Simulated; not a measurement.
# BeTe, a composed functional: a self-consistent calculation at fixed positions

Program: an electronic-structure code (development build), plane waves with its own PAW datasets. The cell matches entry 9008838 of the Crystallography Open Database, at 0.971 times its volume per atom.

## Input

Lengths are in Å, energies in eV and positions fractional. Keys for the starting density, mixing and convergence are left out.

```yaml
crystal:
  lattice:
    - [0.0, 2.743235, 2.743235]
    - [2.743235, 0.0, 2.743235]
    - [2.743235, 2.743235, 0.0]
  atoms:
    - { symbol: Be, position: [0.0, 0.0, 0.0] }
    - { symbol: Te, position: [0.25, 0.25, 0.25] }
kpoints:
  mp_grid: { grid: [6, 6, 6], shift: [0.0, 0.0, 0.0] }
magnetization:
  spin_polarized: false
scf:
  occupations: { method: tetrahedron }
  lower_state_search: "off"
hamiltonian:
  pseudopotentials: { kind: paw }
  xc: { exchange: { rpbe: 0.35, pbe: 0.65 }, correlation: lda }
basis:
  ecutwfc: 420
```

## Result

- Free energy: -7139.2986 eV per cell, -3569.6493 eV per atom (its zero depends on the PAW datasets)
- Valence electrons: 18
- k-points at the start of the run: 16
- Spin: not polarised

Electrons near each atom are the smooth valence density's integral over a sphere (radii in Å: Be 1.31, Te 1.40). The spheres may overlap, only waves up to 11 Å⁻¹ are summed, and the values aren't ionic charges.

| Atom | Electrons |
|---|---|
| Be 1 | 2.14 |
| Te 2 | 14.41 |

Long-wave Fourier components of the smooth valence density, as its integral over the cell times exp(-iG·r), in electrons:

| h k l | d, Å | Re | Im |
|---|---|---|---|
| 0 1 0 | 3.168 | 0.70 | -9.92 |
| 1 0 0 | 3.168 | 0.70 | -9.92 |
| 1 1 1 | 3.168 | 0.70 | 9.92 |
| 0 0 1 | 3.168 | 0.70 | -9.92 |
| 0 1 1 | 2.743 | -8.25 | 0.00 |
| 1 0 1 | 2.743 | -8.25 | 0.00 |
| 1 1 0 | 2.743 | -8.25 | 0.00 |
| 1 1 2 | 1.940 | 5.75 | 0.00 |
| 1 2 1 | 1.940 | 5.75 | 0.00 |
| 1 -1 0 | 1.940 | 5.75 | 0.00 |
| 2 1 1 | 1.940 | 5.75 | 0.00 |
| 0 1 -1 | 1.940 | 5.75 | 0.00 |
| 1 0 -1 | 1.940 | 5.75 | 0.00 |
| 0 2 1 | 1.654 | -0.10 | 4.45 |

This state isn't known to be the ground state.
